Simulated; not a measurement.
# PtK2Br6, PBE: a self-consistent calculation at fixed positions

Program: an electronic-structure code (development build), plane waves with its own PAW datasets. The cell is strained, with displaced atoms. It was generated, and needn't be a real material.

## Input

Lengths are in Å, energies in eV and positions fractional. Keys for the starting density, mixing and convergence are left out.

```yaml
crystal:
  lattice:
    - [-0.000403, 5.309088, 5.305707]
    - [5.304473, 0.00238, 5.302924]
    - [5.303435, 5.305267, 0.003418]
  atoms:
    - { symbol: Pt, position: [0.013982, 0.98667, 0.999351] }
    - { symbol: K, position: [0.250655, 0.231046, 0.277824] }
    - { symbol: K, position: [0.725567, 0.770505, 0.730812] }
    - { symbol: Br, position: [0.755119, 0.237036, 0.244023] }
    - { symbol: Br, position: [0.221949, 0.776341, 0.261626] }
    - { symbol: Br, position: [0.223514, 0.76854, 0.766675] }
    - { symbol: Br, position: [0.738724, 0.24574, 0.756966] }
    - { symbol: Br, position: [0.221948, 0.224053, 0.766234] }
    - { symbol: Br, position: [0.747743, 0.772839, 0.273641] }
kpoints:
  mp_grid: { grid: [3, 3, 3], shift: [0.0, 0.5, 0.5] }
magnetization:
  spin_polarized: false
scf:
  occupations: { method: fermi_dirac }
  lower_state_search: "off"
hamiltonian:
  pseudopotentials: { kind: paw }
  xc: pbe
basis:
  ecutwfc: 420
```

## Result

- Free energy: -32306.1402 eV per cell, -3589.5711 eV per atom (its zero depends on the PAW datasets)
- Energy extrapolated to zero smearing: -32306.1368 eV per cell
- Valence electrons: 78
- k-points at the start of the run: 14
- Spin: not polarised

Electrons near each atom are the smooth valence density's integral over a sphere (radii in Å: Pt 1.40, K 1.40, Br 1.40). The spheres may overlap, only waves up to 11 Å⁻¹ are summed, and the values aren't ionic charges.

| Atom | Electrons |
|---|---|
| Pt 1 | 16.95 |
| K 2 | 7.78 |
| K 3 | 7.78 |
| Br 4 | 6.02 |
| Br 5 | 6.04 |
| Br 6 | 6.13 |
| Br 7 | 5.98 |
| Br 8 | 6.16 |
| Br 9 | 6.06 |

Long-wave Fourier components of the smooth valence density, as its integral over the cell times exp(-iG·r), in electrons:

| h k l | d, Å | Re | Im |
|---|---|---|---|
| 1 0 0 | 6.128 | 17.1 | -1.09 |
| 1 1 1 | 6.127 | 20.3 | 0.05 |
| 0 1 0 | 6.123 | 21.4 | 1.17 |
| 0 0 1 | 6.122 | 13.8 | 0.10 |
| 1 0 1 | 5.306 | 11.6 | -2.59 |
| 0 1 1 | 5.304 | 11.0 | -0.22 |
| 1 1 0 | 5.303 | 11.6 | -1.05 |
| 2 1 1 | 3.753 | 16.6 | -0.63 |
| 1 -1 0 | 3.752 | 16.4 | -2.78 |
| 1 1 2 | 3.751 | 15.8 | -0.20 |
| 1 2 1 | 3.750 | 17.1 | 1.05 |
| 1 0 -1 | 3.750 | 16.5 | -1.12 |
| 0 1 -1 | 3.748 | 16.1 | 0.41 |
| 2 0 1 | 3.201 | 15.8 | -1.52 |

This state isn't known to be the ground state.
